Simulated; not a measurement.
# B, r2SCAN: a self-consistent calculation at fixed positions

Program: an electronic-structure code (development build), plane waves with its own PAW datasets. The system is an isolated atom, molecule or cluster in a periodic box.

## Input

Lengths are in Å, energies in eV and positions fractional. Keys for the starting density, mixing and convergence are left out.

```yaml
crystal:
  lattice:
    - [9.024978, 0.0, 0.0]
    - [0.0, 8.427334, 0.0]
    - [0.0, 0.0, 11.816186]
  atoms:
    - { symbol: B, position: [0.364368, 0.479849, 0.336494] }
kpoints:
  mp_grid: { grid: [1, 1, 1], shift: [0.0, 0.0, 0.0] }
magnetization:
  spin_polarized: false
scf:
  occupations: { method: gaussian, width: 0.0518 }
  lower_state_search: "off"
hamiltonian:
  pseudopotentials: { kind: paw }
  xc: r2scan
basis:
  ecutwfc: 500
```

## Result

- Free energy: -149.5979 eV per cell, -149.5979 eV per atom (its zero depends on the PAW datasets)
- Energy extrapolated to zero smearing: -149.5831 eV per cell
- Valence electrons: 3
- k-points at the start of the run: 1
- Spin: not polarised

Electrons near each atom are the smooth valence density's integral over a sphere (radii in Å: B 1.15). The spheres may overlap, only waves up to 11 Å⁻¹ are summed, and the values aren't ionic charges.

| Atom | Electrons |
|---|---|
| B 1 | 1.86 |

Long-wave Fourier components of the smooth valence density, as its integral over the cell times exp(-iG·r), in electrons:

| h k l | d, Å | Re | Im |
|---|---|---|---|
| 0 0 1 | 11.816 | -1.41 | -2.33 |
| 1 0 0 | 9.025 | -1.79 | -2.04 |
| 0 1 0 | 8.427 | -2.65 | -0.34 |
| 1 0 1 | 7.172 | -0.75 | 2.36 |
| 1 0 -1 | 7.172 | 2.44 | -0.43 |
| 0 1 1 | 6.861 | 0.99 | 2.23 |
| 0 1 -1 | 6.861 | 1.52 | -1.92 |
| 1 1 0 | 6.160 | 1.36 | 2.02 |
| 1 -1 0 | 6.160 | 1.82 | 1.61 |
| 0 0 2 | 5.908 | -0.96 | 1.84 |
| 1 1 1 | 5.462 | 0.94 | -2.02 |
| 1 1 -1 | 5.462 | -2.22 | 0.11 |
| 1 -1 1 | 5.462 | 0.40 | -2.19 |
| 1 -1 -1 | 5.462 | -2.13 | 0.66 |

This state isn't known to be the ground state.
